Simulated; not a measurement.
# Dy2H4, r2SCAN: a self-consistent calculation at fixed positions

Program: an electronic-structure code (development build), plane waves with its own PAW datasets. The cell is strained, with displaced atoms. It was generated, and needn't be a real material.

## Input

Lengths are in Å, energies in eV and positions fractional. Keys for the starting density, mixing and convergence are left out.

```yaml
crystal:
  lattice:
    - [-2.650894, 5.275203, 2.675594]
    - [2.672945, 0.002587, 2.69247]
    - [2.640891, 2.61528, 0.03464]
  atoms:
    - { symbol: Dy, position: [0.011157, 0.996092, 0.977414], spin: 5.0 }
    - { symbol: Dy, position: [0.492624, 0.511184, 0.991509], spin: -5.0 }
    - { symbol: H, position: [0.13044, 0.366995, 0.248309] }
    - { symbol: H, position: [0.626092, 0.895071, 0.237979] }
    - { symbol: H, position: [0.366306, 0.093247, 0.770922] }
    - { symbol: H, position: [0.871007, 0.580618, 0.762185] }
kpoints:
  mp_grid: { grid: [3, 6, 6], shift: [0.5, 0.0, 0.5] }
magnetization:
  spin_polarized: true
scf:
  occupations: { method: fermi_dirac }
hamiltonian:
  pseudopotentials: { kind: paw }
  xc: r2scan
basis:
  ecutwfc: 500
```

## Result

- Free energy: -21304.6790 eV per cell, -3550.7798 eV per atom (its zero depends on the PAW datasets)
- Energy extrapolated to zero smearing: -21304.6067 eV per cell
- Valence electrons: 44
- k-points at the start of the run: 54
- Spin: collinear
- Total spin moment of the cell: about 0.0 μB

Electrons near each atom are the smooth valence density's integral over a sphere (radii in Å: Dy 1.40, H 0.66). The spheres may overlap, only waves up to 11 Å⁻¹ are summed, and the values aren't ionic charges. The spin moments are the program's own, from other spheres that don't overlap.

| Atom | Electrons | Spin moment, μB |
|---|---|---|
| Dy 1 | 17.78 | 4.67 |
| Dy 2 | 17.78 | -4.67 |
| H 3 | 0.71 | 0.00 |
| H 4 | 0.69 | 0.00 |
| H 5 | 0.71 | 0.00 |
| H 6 | 0.69 | -0.01 |

Long-wave Fourier components of the smooth valence density, as the integral over the cell of the density times exp(-iG·r), in electrons:

| h k l | d, Å | Re | Im |
|---|---|---|---|
| 1 0 0 | 6.122 | -0.02 | -2.10 |
| 0 1 0 | 3.221 | 0.08 | 1.13 |
| 0 1 1 | 3.207 | -0.16 | 2.24 |
| 1 0 1 | 3.154 | -0.04 | -0.28 |
| 1 1 1 | 3.077 | 25.8 | 1.63 |
| 1 -1 0 | 3.073 | 25.0 | 0.30 |
| 2 0 0 | 3.061 | 25.1 | -0.60 |
| 0 0 1 | 3.024 | 25.3 | 2.44 |
| 1 1 0 | 2.671 | 20.3 | -1.13 |
| 1 -1 -1 | 2.651 | 19.8 | -1.80 |
| 2 0 1 | 2.626 | 19.8 | 1.71 |
| 2 1 1 | 2.445 | 0.02 | -0.44 |
| 2 -1 0 | 2.434 | 0.01 | -3.60 |
| 1 0 -1 | 2.415 | -0.26 | -2.15 |

This state isn't known to be the ground state. An open f shell has many self-consistent states, and a run often ends in a higher one.
